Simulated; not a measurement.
# F8Be6Sr2, a composed functional: a self-consistent calculation at fixed positions

Program: an electronic-structure code (development build), plane waves with its own PAW datasets. The cell is a known structure type with other elements put in, then strained and with its atoms displaced. It was generated, and needn't be a real material.

## Input

Lengths are in Å, energies in eV and positions fractional. Keys for the starting density, mixing and convergence are left out.

```yaml
crystal:
  lattice:
    - [4.857314, 0.078595, -0.028477]
    - [-2.360592, 4.088611, -0.013537]
    - [-0.055329, -0.062314, 9.141399]
  atoms:
    - { symbol: F, position: [0.660559, 0.324749, 0.249842] }
    - { symbol: F, position: [0.345075, 0.66501, 0.75942] }
    - { symbol: Be, position: [0.014373, 0.99116, 0.001909] }
    - { symbol: Be, position: [0.001066, 0.999501, 0.486538] }
    - { symbol: F, position: [0.66983, 0.007542, 0.005736] }
    - { symbol: F, position: [0.342626, 0.31114, 0.497977] }
    - { symbol: F, position: [0.973307, 0.666059, 0.999423] }
    - { symbol: F, position: [0.664152, 0.033484, 0.501941] }
    - { symbol: F, position: [0.316336, 0.341028, 0.986079] }
    - { symbol: F, position: [0.003592, 0.657449, 0.50004] }
    - { symbol: Sr, position: [0.318498, 0.631925, 0.253742] }
    - { symbol: Sr, position: [0.672701, 0.331898, 0.744381] }
    - { symbol: Be, position: [0.305241, 0.646817, 0.574466] }
    - { symbol: Be, position: [0.321496, 0.644312, 0.920965] }
    - { symbol: Be, position: [0.675192, 0.331182, 0.072832] }
    - { symbol: Be, position: [0.681971, 0.307911, 0.434242] }
kpoints:
  mp_grid: { grid: [4, 4, 2], shift: [0.5, 0.5, 0.0] }
magnetization:
  spin_polarized: false
scf:
  occupations: { method: gaussian, width: 0.2436 }
  lower_state_search: "off"
hamiltonian:
  pseudopotentials: { kind: paw }
  xc: { exchange: rpw86, correlation: vwn5 }
basis:
  ecutwfc: 420
```

## Result

- Free energy: -14432.6897 eV per cell, -902.0431 eV per atom (its zero depends on the PAW datasets)
- Energy extrapolated to zero smearing: -14432.6224 eV per cell
- Valence electrons: 88
- k-points at the start of the run: 16
- Spin: not polarised

Electrons near each atom are the smooth valence density's integral over a sphere (radii in Å: F 0.96, Be 1.31, Sr 1.40). The spheres may overlap, only waves up to 11 Å⁻¹ are summed, and the values aren't ionic charges.

| Atom | Electrons |
|---|---|
| F 1 | 6.81 |
| F 2 | 6.85 |
| Be 3 | 4.48 |
| Be 4 | 3.55 |
| F 5 | 6.82 |
| F 6 | 6.84 |
| F 7 | 6.88 |
| F 8 | 6.90 |
| F 9 | 6.87 |
| F 10 | 6.86 |
| Sr 11 | 8.18 |
| Sr 12 | 8.19 |
| Be 13 | 3.08 |
| Be 14 | 4.37 |
| Be 15 | 3.59 |
| Be 16 | 4.77 |

Long-wave Fourier components of the smooth valence density, as its integral over the cell times exp(-iG·r), in electrons:

| h k l | d, Å | Re | Im |
|---|---|---|---|
| 0 0 1 | 9.140 | -0.22 | 0.31 |
| 0 0 2 | 4.570 | 15.5 | 1.38 |
| 1 0 0 | 4.245 | -11.3 | 0.55 |
| 1 -1 0 | 4.126 | -12.1 | -0.39 |
| 0 1 0 | 4.126 | -12.5 | -3.16 |
| 1 0 -1 | 3.876 | -0.29 | 0.91 |
| 1 0 1 | 3.826 | 1.89 | -0.39 |
| 0 1 -1 | 3.779 | 1.19 | 2.07 |
| 1 -1 -1 | 3.765 | 3.47 | 2.13 |
| 1 -1 1 | 3.756 | 1.12 | 2.24 |
| 0 1 1 | 3.742 | -2.34 | 2.20 |
| 1 0 -2 | 3.137 | 8.34 | 1.10 |
| 1 0 2 | 3.084 | 13.1 | 0.37 |
| 0 1 -2 | 3.083 | 11.3 | 0.30 |

This state isn't known to be the ground state.
